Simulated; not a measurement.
# Ru3B2Ce, RPBE with spin-orbit coupling: a self-consistent calculation at fixed positions

Program: an electronic-structure code (development build), plane waves with its own PAW datasets. The cell is strained, with displaced atoms. It was generated, and needn't be a real material.

## Input

Lengths are in Å, energies in eV and positions fractional. Keys for the starting density, mixing and convergence are left out.

```yaml
crystal:
  lattice:
    - [5.67823273, -0.00546383, -0.02693916]
    - [-2.84384818, 4.90335437, 0.03517495]
    - [-0.01457844, 0.01356325, 3.03648469]
  atoms:
    - { symbol: Ru, position: [0.48240528, 0.97959928, 0.53708411] }
    - { symbol: Ru, position: [0.50838512, 0.52224249, 0.45141579] }
    - { symbol: Ru, position: [0.99499487, 0.49036861, 0.51302363] }
    - { symbol: B, position: [0.32954102, 0.65317255, 0.03380226] }
    - { symbol: B, position: [0.65030635, 0.32908963, 0.02434646] }
    - { symbol: Ce, position: [0.00964214, 0.0193991, 0.99074923] }
kpoints:
  mp_grid: { grid: [4, 4, 6], shift: [0.5, 0.5, 0.0] }
magnetization:
  noncollinear: true
  spin_orbit: true
scf:
  occupations: { method: fermi_dirac }
hamiltonian:
  pseudopotentials: { kind: paw_fr }
  xc: rpbe
basis:
  ecutwfc: 420
```

## Result

- Free energy: -24570.4643 eV per cell, -4095.0774 eV per atom (its zero depends on the PAW datasets)
- Energy extrapolated to zero smearing: -24570.3728 eV per cell
- Valence electrons: 66
- k-points at the start of the run: 48
- Spin: spinor wavefunctions, with every site's spin moment under 0.01 μB

Electrons near each atom are the smooth valence density's integral over a sphere (radii in Å: Ru 1.40, B 1.15, Ce 1.40). The spheres may overlap, only waves up to 11 Å⁻¹ are summed, and the values aren't ionic charges.

| Atom | Electrons |
|---|---|
| Ru 1 | 15.35 |
| Ru 2 | 15.50 |
| Ru 3 | 15.33 |
| B 4 | 3.22 |
| B 5 | 2.93 |
| Ce 6 | 9.43 |

Long-wave Fourier components of the smooth valence density, as its integral over the cell times exp(-iG·r), in electrons:

| h k l | d, Å | Re | Im |
|---|---|---|---|
| 1 -1 0 | 4.917 | -7.00 | 2.26 |
| 1 0 0 | 4.909 | -7.27 | -1.00 |
| 0 1 0 | 4.901 | -7.33 | 1.59 |
| 0 0 1 | 3.036 | -21.1 | -0.18 |
| 2 -1 0 | 2.839 | -2.78 | 0.68 |
| 1 -2 0 | 2.834 | -2.51 | -0.92 |
| 1 1 0 | 2.829 | -2.66 | -5.21 |
| 1 -1 -1 | 2.598 | 10.7 | 3.88 |
| 0 1 1 | 2.591 | 10.6 | 2.06 |
| 1 0 -1 | 2.587 | 9.64 | -1.77 |
| 1 0 1 | 2.578 | 10.1 | 1.64 |
| 0 1 -1 | 2.571 | 10.0 | -6.20 |
| 1 -1 1 | 2.569 | 11.0 | -5.57 |
| 2 -2 0 | 2.458 | 24.9 | 0.97 |

This state isn't known to be the ground state. An open f shell has many self-consistent states, and a run often ends in a higher one.
